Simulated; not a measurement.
# Cu2Zr6H4, r2SCAN: a self-consistent calculation at fixed positions

Program: an electronic-structure code (development build), plane waves with its own PAW datasets. The cell is a known structure type with other elements put in, then strained and with its atoms displaced. It was generated, and needn't be a real material.

## Input

Lengths are in Å, energies in eV and positions fractional. Keys for the starting density, mixing and convergence are left out.

```yaml
crystal:
  lattice:
    - [3.785213, 4.861689, 0.015458]
    - [3.876661, -4.932991, -0.001123]
    - [-0.00844, -0.007611, -4.45555]
  atoms:
    - { symbol: Cu, position: [0.704279, 0.308249, 0.756074] }
    - { symbol: Cu, position: [0.305166, 0.69019, 0.257763] }
    - { symbol: Zr, position: [0.109684, 0.88313, 0.750597] }
    - { symbol: Zr, position: [0.888416, 0.113478, 0.278655] }
    - { symbol: Zr, position: [0.590636, 0.815596, 0.761138] }
    - { symbol: Zr, position: [0.40399, 0.189366, 0.250806] }
    - { symbol: Zr, position: [0.828926, 0.589552, 0.255533] }
    - { symbol: Zr, position: [0.189674, 0.410963, 0.749521] }
    - { symbol: H, position: [0.151579, 0.132526, 0.978767] }
    - { symbol: H, position: [0.855296, 0.85693, 0.492525] }
    - { symbol: H, position: [0.856278, 0.838865, 0.99893] }
    - { symbol: H, position: [0.164446, 0.153035, 0.505168] }
kpoints:
  mp_grid: { grid: [3, 3, 4], shift: [0.5, 0.5, 0.0] }
magnetization:
  spin_polarized: false
scf:
  occupations: { method: gaussian, width: 0.1424 }
  lower_state_search: "off"
hamiltonian:
  pseudopotentials: { kind: paw }
  xc: r2scan
basis:
  ecutwfc: 500
```

## Result

- Free energy: -38497.8339 eV per cell, -3208.1528 eV per atom (its zero depends on the PAW datasets)
- Energy extrapolated to zero smearing: -38497.7838 eV per cell
- Valence electrons: 114
- k-points at the start of the run: 19
- Spin: not polarised

Electrons near each atom are the smooth valence density's integral over a sphere (radii in Å: Cu 1.40, Zr 1.40, H 0.66). The spheres may overlap, only waves up to 11 Å⁻¹ are summed, and the values aren't ionic charges.

| Atom | Electrons |
|---|---|
| Cu 1 | 18.61 |
| Cu 2 | 18.63 |
| Zr 3 | 10.32 |
| Zr 4 | 10.24 |
| Zr 5 | 10.06 |
| Zr 6 | 10.12 |
| Zr 7 | 10.08 |
| Zr 8 | 10.10 |
| H 9 | 0.83 |
| H 10 | 0.85 |
| H 11 | 0.83 |
| H 12 | 0.85 |

Long-wave Fourier components of the smooth valence density, as its integral over the cell times exp(-iG·r), in electrons:

| h k l | d, Å | Re | Im |
|---|---|---|---|
| 0 1 0 | 6.089 | -4.99 | 0.07 |
| 1 0 0 | 5.980 | -1.90 | -0.45 |
| 1 -1 0 | 4.897 | -14.8 | 0.63 |
| 0 0 1 | 4.455 | -1.45 | 0.24 |
| 1 1 0 | 3.830 | 21.0 | 0.24 |
| 0 1 -1 | 3.597 | -14.9 | -0.27 |
| 0 1 1 | 3.594 | 14.0 | 0.47 |
| 1 0 -1 | 3.582 | 14.3 | 0.35 |
| 1 0 1 | 3.564 | -17.0 | 0.82 |
| 1 -1 -1 | 3.301 | -6.42 | -1.18 |
| 1 -1 1 | 3.290 | 6.36 | -1.79 |
| 0 2 0 | 3.045 | -24.2 | 0.03 |
| 1 -2 0 | 3.024 | 25.0 | -0.13 |
| 2 0 0 | 2.990 | -25.2 | 2.52 |

This state isn't known to be the ground state.
